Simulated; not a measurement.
# Sm8SeS7, r2SCAN: a self-consistent calculation at fixed positions

Program: an electronic-structure code (development build), plane waves with its own PAW datasets. The cell is a crystal's, with a point defect. It was generated, and needn't be a real material.

## Input

Lengths are in Å, energies in eV and positions fractional. Keys for the starting density, mixing and convergence are left out.

```yaml
crystal:
  lattice:
    - [0.083358, 6.23474, 6.243398]
    - [6.015235, 6.159588, 0.158509]
    - [-3.049298, 6.122015, -3.050653]
  atoms:
    - { symbol: Sm, position: [0.335535, 0.367512, 0.782614], spin: 5.0 }
    - { symbol: Sm, position: [0.897202, 0.368293, 0.763964], spin: 5.0 }
    - { symbol: Sm, position: [0.883009, 0.870383, 0.757101], spin: 5.0 }
    - { symbol: Sm, position: [0.124591, 0.11559, 0.24859], spin: 5.0 }
    - { symbol: Sm, position: [0.376252, 0.885744, 0.746878], spin: 5.0 }
    - { symbol: Sm, position: [0.638481, 0.101, 0.246723], spin: 5.0 }
    - { symbol: Sm, position: [0.634456, 0.60303, 0.256083], spin: 5.0 }
    - { symbol: Sm, position: [0.101234, 0.630766, 0.253693], spin: 5.0 }
    - { symbol: Se, position: [0.007468, 0.987108, 0.020666] }
    - { symbol: S, position: [0.517703, 0.999223, 0.009223] }
    - { symbol: S, position: [0.504027, 0.524802, 0.979246] }
    - { symbol: S, position: [0.750343, 0.723457, 0.504952] }
    - { symbol: S, position: [0.99174, 0.497529, 0.013124] }
    - { symbol: S, position: [0.241467, 0.767724, 0.494457] }
    - { symbol: S, position: [0.226918, 0.230798, 0.521683] }
    - { symbol: S, position: [0.771621, 0.261508, 0.511855] }
kpoints:
  mp_grid: { grid: [3, 3, 3], shift: [0.0, 0.5, 0.0] }
magnetization:
  spin_polarized: true
scf:
  occupations: { method: fermi_dirac }
hamiltonian:
  pseudopotentials: { kind: paw }
  xc: r2scan
basis:
  ecutwfc: 500
```

## Result

- Free energy: -77921.3858 eV per cell, -4870.0866 eV per atom (its zero depends on the PAW datasets)
- Energy extrapolated to zero smearing: -77921.1251 eV per cell
- Valence electrons: 186
- k-points at the start of the run: 14
- Spin: collinear
- Total spin moment of the cell: about 47.7 μB

Electrons near each atom are the smooth valence density's integral over a sphere (radii in Å: Sm 1.40, Se 1.40, S 1.32). The spheres may overlap, only waves up to 11 Å⁻¹ are summed, and the values aren't ionic charges. The spin moments are the program's own, from other spheres that don't overlap.

| Atom | Electrons | Spin moment, μB |
|---|---|---|
| Sm 1 | 13.71 | 5.77 |
| Sm 2 | 13.73 | 5.65 |
| Sm 3 | 13.70 | 5.79 |
| Sm 4 | 13.73 | 5.68 |
| Sm 5 | 13.72 | 5.67 |
| Sm 6 | 13.71 | 5.77 |
| Sm 7 | 13.69 | 5.68 |
| Sm 8 | 13.72 | 5.74 |
| Se 9 | 15.22 | -0.07 |
| S 10 | 5.36 | -0.06 |
| S 11 | 5.30 | -0.06 |
| S 12 | 5.36 | -0.07 |
| S 13 | 5.42 | -0.06 |
| S 14 | 5.33 | -0.06 |
| S 15 | 5.39 | -0.06 |
| S 16 | 5.33 | -0.06 |

Long-wave Fourier components of the smooth valence density, as its integral over the cell times exp(-iG·r), in electrons:

| h k l | d, Å | Re | Im |
|---|---|---|---|
| 1 0 0 | 7.410 | 18.8 | -0.72 |
| 0 1 0 | 7.215 | 11.9 | 1.76 |
| 1 1 0 | 7.180 | 3.06 | -4.57 |
| 0 0 1 | 7.066 | 13.4 | -1.21 |
| 1 1 1 | 6.158 | 9.37 | -0.48 |
| 1 0 1 | 5.586 | 13.9 | -1.86 |
| 0 1 1 | 5.559 | 11.0 | -3.39 |
| 1 0 -1 | 4.745 | 1.87 | 0.10 |
| 0 1 -1 | 4.657 | 4.91 | 0.59 |
| 1 1 -1 | 4.365 | 6.96 | 10.8 |
| 1 -1 0 | 4.247 | 9.12 | -1.39 |
| 2 1 0 | 4.225 | 9.40 | 5.24 |
| 2 1 1 | 4.196 | 5.99 | -0.30 |
| 1 2 0 | 4.117 | 7.59 | 7.63 |

This state isn't known to be the ground state. An open f shell has many self-consistent states, and a run often ends in a higher one.
